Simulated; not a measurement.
# O4F4Sb4, r2SCAN: a self-consistent calculation at fixed positions

Program: an electronic-structure code (development build), plane waves with its own PAW datasets. The cell is strained, with displaced atoms. It was generated, and needn't be a real material.

## Input

Lengths are in Å, energies in eV and positions fractional. Keys for the starting density, mixing and convergence are left out.

```yaml
crystal:
  lattice:
    - [9.042389, 0.036135, 0.018293]
    - [0.016693, 4.147805, -0.007785]
    - [0.011304, -0.010414, 5.502421]
  atoms:
    - { symbol: O, position: [0.09568, 0.747431, 0.091319] }
    - { symbol: O, position: [0.447378, 0.265059, 0.625907] }
    - { symbol: O, position: [0.536445, 0.766589, 0.366972] }
    - { symbol: O, position: [0.964109, 0.263082, 0.93722] }
    - { symbol: F, position: [0.253583, 0.259552, 0.096692] }
    - { symbol: F, position: [0.245081, 0.760826, 0.580436] }
    - { symbol: F, position: [0.768848, 0.236059, 0.470739] }
    - { symbol: F, position: [0.732739, 0.723765, 0.979419] }
    - { symbol: Sb, position: [0.073375, 0.273119, 0.23736] }
    - { symbol: Sb, position: [0.442059, 0.723204, 0.730628] }
    - { symbol: Sb, position: [0.574208, 0.304286, 0.279617] }
    - { symbol: Sb, position: [0.911684, 0.788993, 0.78677] }
kpoints:
  mp_grid: { grid: [2, 4, 3], shift: [0.5, 0.0, 0.5] }
magnetization:
  spin_polarized: false
scf:
  occupations: { method: methfessel_paxton, width: 0.053 }
  lower_state_search: "off"
hamiltonian:
  pseudopotentials: { kind: paw }
  xc: r2scan
basis:
  ecutwfc: 500
```

## Result

- Free energy: -31508.3638 eV per cell, -2625.6970 eV per atom (its zero depends on the PAW datasets)
- Energy extrapolated to zero smearing: -31508.3638 eV per cell
- Valence electrons: 112
- k-points at the start of the run: 12
- Spin: not polarised

Electrons near each atom are the smooth valence density's integral over a sphere (radii in Å: O 0.95, F 0.96, Sb 1.40). The spheres may overlap, only waves up to 11 Å⁻¹ are summed, and the values aren't ionic charges.

| Atom | Electrons |
|---|---|
| O 1 | 5.62 |
| O 2 | 5.72 |
| O 3 | 5.73 |
| O 4 | 5.75 |
| F 5 | 6.83 |
| F 6 | 6.73 |
| F 7 | 6.71 |
| F 8 | 6.75 |
| Sb 9 | 13.60 |
| Sb 10 | 13.16 |
| Sb 11 | 13.01 |
| Sb 12 | 12.90 |

Long-wave Fourier components of the smooth valence density, as the integral over the cell of the density times exp(-iG·r), in electrons:

| h k l | d, Å | Re | Im |
|---|---|---|---|
| 1 0 0 | 9.042 | -1.65 | -0.37 |
| 0 0 1 | 5.502 | 1.90 | -2.21 |
| 1 0 1 | 4.709 | 18.0 | -1.69 |
| 1 0 -1 | 4.692 | 22.0 | 1.42 |
| 2 0 0 | 4.521 | 17.8 | -2.26 |
| 0 1 0 | 4.148 | -5.18 | 0.17 |
| 1 1 0 | 3.781 | 4.55 | -2.69 |
| 1 -1 0 | 3.759 | 5.49 | 4.16 |
| 2 0 1 | 3.500 | -37.0 | -1.74 |
| 2 0 -1 | 3.486 | 36.2 | -3.52 |
| 0 1 -1 | 3.318 | 31.2 | -1.20 |
| 0 1 1 | 3.306 | -33.8 | 7.62 |
| 1 1 -1 | 3.119 | -14.4 | -4.72 |
| 1 1 1 | 3.114 | -22.3 | 3.08 |

This state isn't known to be the ground state.
